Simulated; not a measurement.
# Ba2BiHoO6, PBE: a self-consistent calculation at fixed positions

Program: an electronic-structure code (development build), plane waves with its own PAW datasets. The cell is a known structure type with other elements put in, then strained and with its atoms displaced. It was generated, and needn't be a real material.

## Input

Lengths are in Å, energies in eV and positions fractional. Keys for the starting density, mixing and convergence are left out.

```yaml
crystal:
  lattice:
    - [-0.060659, 4.307766, 4.402481]
    - [4.283495, 0.031095, 4.310727]
    - [4.353893, 4.28641, -0.039303]
  atoms:
    - { symbol: Ba, position: [0.257337, 0.25942, 0.263933] }
    - { symbol: Ba, position: [0.746906, 0.745903, 0.750438] }
    - { symbol: Bi, position: [0.987632, 0.009756, 0.018145] }
    - { symbol: Ho, position: [0.489185, 0.499509, 0.50856] }
    - { symbol: O, position: [0.740161, 0.249894, 0.242048] }
    - { symbol: O, position: [0.235602, 0.783373, 0.222657] }
    - { symbol: O, position: [0.244517, 0.752645, 0.736219] }
    - { symbol: O, position: [0.732884, 0.260705, 0.758902] }
    - { symbol: O, position: [0.250403, 0.236192, 0.750071] }
    - { symbol: O, position: [0.742257, 0.753703, 0.263598] }
kpoints:
  mp_grid: { grid: [4, 4, 4], shift: [0.0, 0.5, 0.5] }
magnetization:
  spin_polarized: false
scf:
  occupations: { method: fermi_dirac }
  lower_state_search: "off"
hamiltonian:
  pseudopotentials: { kind: paw }
  xc: pbe
basis:
  ecutwfc: 420
```

## Result

- Free energy: -39024.6245 eV per cell, -3902.4624 eV per atom (its zero depends on the PAW datasets)
- Energy extrapolated to zero smearing: -39024.2675 eV per cell
- Valence electrons: 92
- k-points at the start of the run: 32
- Spin: not polarised

Electrons near each atom are the smooth valence density's integral over a sphere (radii in Å: Ba 1.40, Bi 1.40, Ho 1.40, O 0.95). The spheres may overlap, only waves up to 11 Å⁻¹ are summed, and the values aren't ionic charges.

| Atom | Electrons |
|---|---|
| Ba 1 | 7.34 |
| Ba 2 | 7.33 |
| Bi 3 | 13.20 |
| Ho 4 | 19.30 |
| O 5 | 5.69 |
| O 6 | 5.71 |
| O 7 | 5.62 |
| O 8 | 5.64 |
| O 9 | 5.64 |
| O 10 | 5.62 |

Long-wave Fourier components of the smooth valence density, as its integral over the cell times exp(-iG·r), in electrons:

| h k l | d, Å | Re | Im |
|---|---|---|---|
| 1 0 0 | 5.071 | -7.00 | -0.32 |
| 0 0 1 | 5.038 | -6.05 | -0.21 |
| 1 1 1 | 4.980 | -3.36 | -1.42 |
| 0 1 0 | 4.932 | -5.10 | -0.80 |
| 1 1 0 | 4.375 | 26.3 | 1.11 |
| 0 1 1 | 4.348 | 26.1 | -3.58 |
| 1 0 1 | 4.281 | 26.4 | -0.11 |
| 1 0 -1 | 3.131 | 19.7 | 3.42 |
| 2 1 1 | 3.079 | 19.5 | 0.44 |
| 1 1 2 | 3.054 | 19.4 | -5.59 |
| 1 -1 0 | 3.047 | 19.6 | -0.76 |
| 0 1 -1 | 3.041 | 19.7 | 1.77 |
| 1 2 1 | 3.038 | 19.2 | -4.01 |
| 2 1 0 | 2.662 | -5.93 | -1.16 |

This state isn't known to be the ground state.
